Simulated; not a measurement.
# Pd3LuIr, PBE: a self-consistent calculation at fixed positions

Program: an electronic-structure code (development build), plane waves with its own PAW datasets. The cell is a known structure type with other elements put in, at an estimated volume. It was generated, and needn't be a real material.

## Input

Lengths are in Å, energies in eV and positions fractional. Keys for the starting density, mixing and convergence are left out.

```yaml
crystal:
  lattice:
    - [4.215691, 0.0, 0.0]
    - [0.0, 4.215691, 0.0]
    - [0.0, 0.0, 4.215691]
  atoms:
    - { symbol: Pd, position: [0.0, 0.5, 0.5] }
    - { symbol: Pd, position: [0.5, 0.0, 0.5] }
    - { symbol: Pd, position: [0.5, 0.5, 0.0] }
    - { symbol: Lu, position: [0.0, 0.0, 0.0] }
    - { symbol: Ir, position: [0.5, 0.5, 0.5] }
kpoints:
  mp_grid: { grid: [4, 4, 4], shift: [0.5, 0.5, 0.5] }
magnetization:
  spin_polarized: false
scf:
  occupations: { method: fermi_dirac }
  lower_state_search: "off"
hamiltonian:
  pseudopotentials: { kind: paw }
  xc: pbe
basis:
  ecutwfc: 420
```

## Result

- Free energy: -47574.2147 eV per cell, -9514.8429 eV per atom (its zero depends on the PAW datasets)
- Energy extrapolated to zero smearing: -47574.1368 eV per cell
- Valence electrons: 96
- k-points at the start of the run: 4
- Spin: not polarised

Electrons near each atom are the smooth valence density's integral over a sphere (radii in Å: Pd 1.40, Lu 1.40, Ir 1.40). The spheres may overlap, only waves up to 11 Å⁻¹ are summed, and the values aren't ionic charges.

| Atom | Electrons |
|---|---|
| Pd 1 | 18.53 |
| Pd 2 | 18.53 |
| Pd 3 | 18.53 |
| Lu 4 | 22.96 |
| Ir 5 | 18.63 |

Long-wave Fourier components of the smooth valence density, as its integral over the cell times exp(-iG·r), in electrons:

| h k l | d, Å | Re | Im |
|---|---|---|---|
| 0 0 1 | 4.216 | -6.90 | 0.00 |
| 0 1 0 | 4.216 | -6.90 | 0.00 |
| 1 0 0 | 4.216 | -6.90 | 0.00 |
| 0 1 1 | 2.981 | 15.4 | 0.00 |
| 0 1 -1 | 2.981 | 15.4 | 0.00 |
| 1 0 1 | 2.981 | 15.4 | 0.00 |
| 1 0 -1 | 2.981 | 15.4 | 0.00 |
| 1 1 0 | 2.981 | 15.4 | 0.00 |
| 1 -1 0 | 2.981 | 15.4 | 0.00 |
| 1 1 1 | 2.434 | 35.8 | 0.00 |
| 1 1 -1 | 2.434 | 35.8 | 0.00 |
| 1 -1 1 | 2.434 | 35.8 | 0.00 |
| 1 -1 -1 | 2.434 | 35.8 | 0.00 |
| 0 0 2 | 2.108 | 43.4 | 0.00 |

This state isn't known to be the ground state.
